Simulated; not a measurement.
# Ni2Na2F6, r2SCAN: a self-consistent calculation at fixed positions

Program: an electronic-structure code (development build), plane waves with its own PAW datasets. The cell is strained, with displaced atoms. It was generated, and needn't be a real material.

## Input

Lengths are in Å, energies in eV and positions fractional. Keys for the starting density, mixing and convergence are left out.

```yaml
crystal:
  lattice:
    - [3.056496, 0.009334, 0.016348]
    - [1.512759, -5.077262, -0.020142]
    - [-0.0399, -0.041649, -7.534889]
  atoms:
    - { symbol: Ni, position: [0.014212, 0.991939, 0.996588] }
    - { symbol: Ni, position: [0.045071, 0.039176, 0.456209] }
    - { symbol: Na, position: [0.210792, 0.499066, 0.744911] }
    - { symbol: Na, position: [0.754914, 0.502582, 0.25838] }
    - { symbol: F, position: [0.90272, 0.16943, 0.766842] }
    - { symbol: F, position: [0.074509, 0.850388, 0.249966] }
    - { symbol: F, position: [0.685279, 0.761581, 0.928292] }
    - { symbol: F, position: [0.359426, 0.265268, 0.437258] }
    - { symbol: F, position: [0.34207, 0.253337, 0.079807] }
    - { symbol: F, position: [0.620897, 0.741407, 0.587987] }
kpoints:
  mp_grid: { grid: [6, 4, 3], shift: [0.5, 0.0, 0.5] }
magnetization:
  spin_polarized: false
scf:
  occupations: { method: cold, width: 0.0925 }
  lower_state_search: "off"
hamiltonian:
  pseudopotentials: { kind: paw }
  xc: r2scan
basis:
  ecutwfc: 500
```

## Result

- Free energy: -19529.1775 eV per cell, -1952.9178 eV per atom (its zero depends on the PAW datasets)
- Energy extrapolated to zero smearing: -19529.1758 eV per cell
- Valence electrons: 96
- k-points at the start of the run: 36
- Spin: not polarised

Electrons near each atom are the smooth valence density's integral over a sphere (radii in Å: Ni 1.38, Na 1.40, F 0.96). The spheres may overlap, only waves up to 11 Å⁻¹ are summed, and the values aren't ionic charges.

| Atom | Electrons |
|---|---|
| Ni 1 | 17.67 |
| Ni 2 | 17.90 |
| Na 3 | 8.42 |
| Na 4 | 8.34 |
| F 5 | 6.70 |
| F 6 | 6.76 |
| F 7 | 6.73 |
| F 8 | 6.80 |
| F 9 | 6.72 |
| F 10 | 6.69 |

Long-wave Fourier components of the smooth valence density, as the integral over the cell of the density times exp(-iG·r), in electrons:

| h k l | d, Å | Re | Im |
|---|---|---|---|
| 0 0 1 | 7.534 | 0.64 | -3.49 |
| 0 1 0 | 5.082 | 22.0 | -3.40 |
| 0 1 1 | 4.235 | 1.26 | 0.14 |
| 0 1 -1 | 4.191 | 4.85 | 8.22 |
| 0 0 2 | 3.767 | 14.7 | 8.31 |
| 0 1 2 | 3.042 | 34.4 | 5.24 |
| 0 1 -2 | 3.010 | 29.0 | -10.8 |
| 1 0 0 | 2.932 | 24.6 | -4.05 |
| 1 1 0 | 2.922 | 15.5 | -6.41 |
| 1 0 -1 | 2.745 | 4.53 | 6.03 |
| 1 1 -1 | 2.731 | 4.84 | 11.2 |
| 1 0 1 | 2.720 | 1.93 | 1.25 |
| 1 1 1 | 2.718 | -3.30 | 2.27 |
| 0 2 0 | 2.541 | 11.8 | -2.92 |

This state isn't known to be the ground state. Spin polarisation was switched off, and a magnetic state may lie much lower.
